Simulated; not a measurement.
# In3, PBE: a self-consistent calculation at fixed positions

Program: an electronic-structure code (development build), plane waves with its own PAW datasets. The cell is a crystal's, with a point defect. It was generated, and needn't be a real material.

## Input

Lengths are in Å, energies in eV and positions fractional. Keys for the starting density, mixing and convergence are left out.

```yaml
crystal:
  lattice:
    - [4.671879, -0.04132, 0.10279]
    - [-0.04132, 4.518239, -0.068423]
    - [0.10279, -0.068423, 4.637763]
  atoms:
    - { symbol: In, position: [0.960375, 0.457975, 0.448933] }
    - { symbol: In, position: [0.476922, 0.004471, 0.473119] }
    - { symbol: In, position: [0.548066, 0.431451, 0.030347] }
kpoints:
  mp_grid: { grid: [4, 4, 4], shift: [0.5, 0.5, 0.0] }
magnetization:
  spin_polarized: false
scf:
  occupations: { method: fermi_dirac, width: 0.0172 }
  lower_state_search: "off"
hamiltonian:
  pseudopotentials: { kind: paw }
  xc: pbe
basis:
  ecutwfc: 420
```

## Result

- Free energy: -16792.8132 eV per cell, -5597.6044 eV per atom (its zero depends on the PAW datasets)
- Energy extrapolated to zero smearing: -16792.8117 eV per cell
- Valence electrons: 39
- k-points at the start of the run: 32
- Spin: not polarised

Electrons near each atom are the smooth valence density's integral over a sphere (radii in Å: In 1.40). The spheres may overlap, only waves up to 11 Å⁻¹ are summed, and the values aren't ionic charges.

| Atom | Electrons |
|---|---|
| In 1 | 11.39 |
| In 2 | 11.39 |
| In 3 | 11.41 |

Long-wave Fourier components of the smooth valence density, as its integral over the cell times exp(-iG·r), in electrons:

| h k l | d, Å | Re | Im |
|---|---|---|---|
| 1 0 0 | 4.668 | -9.79 | 4.00 |
| 0 0 1 | 4.633 | -9.58 | -6.76 |
| 0 1 0 | 4.516 | -8.64 | -6.98 |
| 1 0 1 | 3.363 | -6.33 | 2.01 |
| 0 1 -1 | 3.282 | -6.40 | -3.59 |
| 1 -1 0 | 3.274 | -9.98 | -6.70 |
| 1 0 -1 | 3.219 | -7.89 | 1.26 |
| 1 1 0 | 3.219 | -6.89 | -3.80 |
| 0 1 1 | 3.188 | -8.91 | 1.41 |
| 1 -1 1 | 2.741 | 17.3 | -1.11 |
| 1 1 1 | 2.655 | 17.6 | 6.44 |
| 1 1 -1 | 2.632 | 19.4 | 2.99 |
| 1 -1 -1 | 2.611 | 18.4 | -5.57 |
| 2 0 0 | 2.334 | 15.4 | 1.09 |

This state isn't known to be the ground state.
